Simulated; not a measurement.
# C2H5F, PBE: a self-consistent calculation at fixed positions

Program: an electronic-structure code (development build), plane waves with its own PAW datasets. The system is an isolated atom, molecule or cluster in a periodic box.

## Input

Lengths are in Å, energies in eV and positions fractional. Keys for the starting density, mixing and convergence are left out.

```yaml
crystal:
  lattice:
    - [9.816657, 0.0, 0.0]
    - [0.0, 9.325643, 0.0]
    - [0.0, 0.0, 9.963687]
  atoms:
    - { symbol: C, position: [0.507141026, 0.523929849, 0.427132669] }
    - { symbol: C, position: [0.532429011, 0.475504466, 0.573408403] }
    - { symbol: H, position: [0.524497255, 0.436665775, 0.362745642] }
    - { symbol: H, position: [0.560776899, 0.612435938, 0.395715559] }
    - { symbol: F, position: [0.368178709, 0.564506723, 0.411572681] }
    - { symbol: H, position: [0.502031591, 0.557356398, 0.637254358] }
    - { symbol: H, position: [0.631821291, 0.451014032, 0.57856024] }
    - { symbol: H, position: [0.464260745, 0.387564062, 0.595797939] }
kpoints:
  mp_grid: { grid: [1, 1, 1], shift: [0.0, 0.0, 0.0] }
magnetization:
  spin_polarized: false
scf:
  occupations: { method: gaussian, width: 0.0215 }
  lower_state_search: "off"
hamiltonian:
  pseudopotentials: { kind: paw }
  xc: pbe
basis:
  ecutwfc: 420
```

## Result

- Free energy: -1389.9087 eV per cell, -173.7386 eV per atom (its zero depends on the PAW datasets)
- Energy extrapolated to zero smearing: -1389.9087 eV per cell
- Valence electrons: 20
- k-points at the start of the run: 1
- Spin: not polarised

Electrons near each atom are the smooth valence density's integral over a sphere (radii in Å: C 1.06, H 0.66, F 0.96). The spheres may overlap, only waves up to 11 Å⁻¹ are summed, and the values aren't ionic charges.

| Atom | Electrons |
|---|---|
| C 1 | 4.81 |
| C 2 | 4.78 |
| H 3 | 0.94 |
| H 4 | 0.97 |
| F 5 | 6.78 |
| H 6 | 0.94 |
| H 7 | 0.99 |
| H 8 | 0.88 |

Long-wave Fourier components of the smooth valence density, as its integral over the cell times exp(-iG·r), in electrons:

| h k l | d, Å | Re | Im |
|---|---|---|---|
| 0 0 1 | 9.964 | -16.3 | -3.21 |
| 1 0 0 | 9.817 | -16.4 | -3.26 |
| 0 1 0 | 9.326 | -17.9 | 2.41 |
| 1 0 1 | 6.993 | 10.5 | 4.77 |
| 1 0 -1 | 6.993 | 16.2 | 0.62 |
| 0 1 1 | 6.809 | 16.8 | 0.86 |
| 0 1 -1 | 6.809 | 12.4 | -4.81 |
| 1 1 0 | 6.761 | 16.7 | 1.32 |
| 1 -1 0 | 6.761 | 12.7 | 4.40 |
| 1 1 1 | 5.595 | -12.7 | -3.80 |
| 1 1 -1 | 5.595 | -14.6 | 1.59 |
| 1 -1 1 | 5.595 | -6.10 | -4.60 |
| 1 -1 -1 | 5.595 | -14.5 | -2.64 |
| 0 0 2 | 4.982 | 7.54 | 4.98 |

This state isn't known to be the ground state.
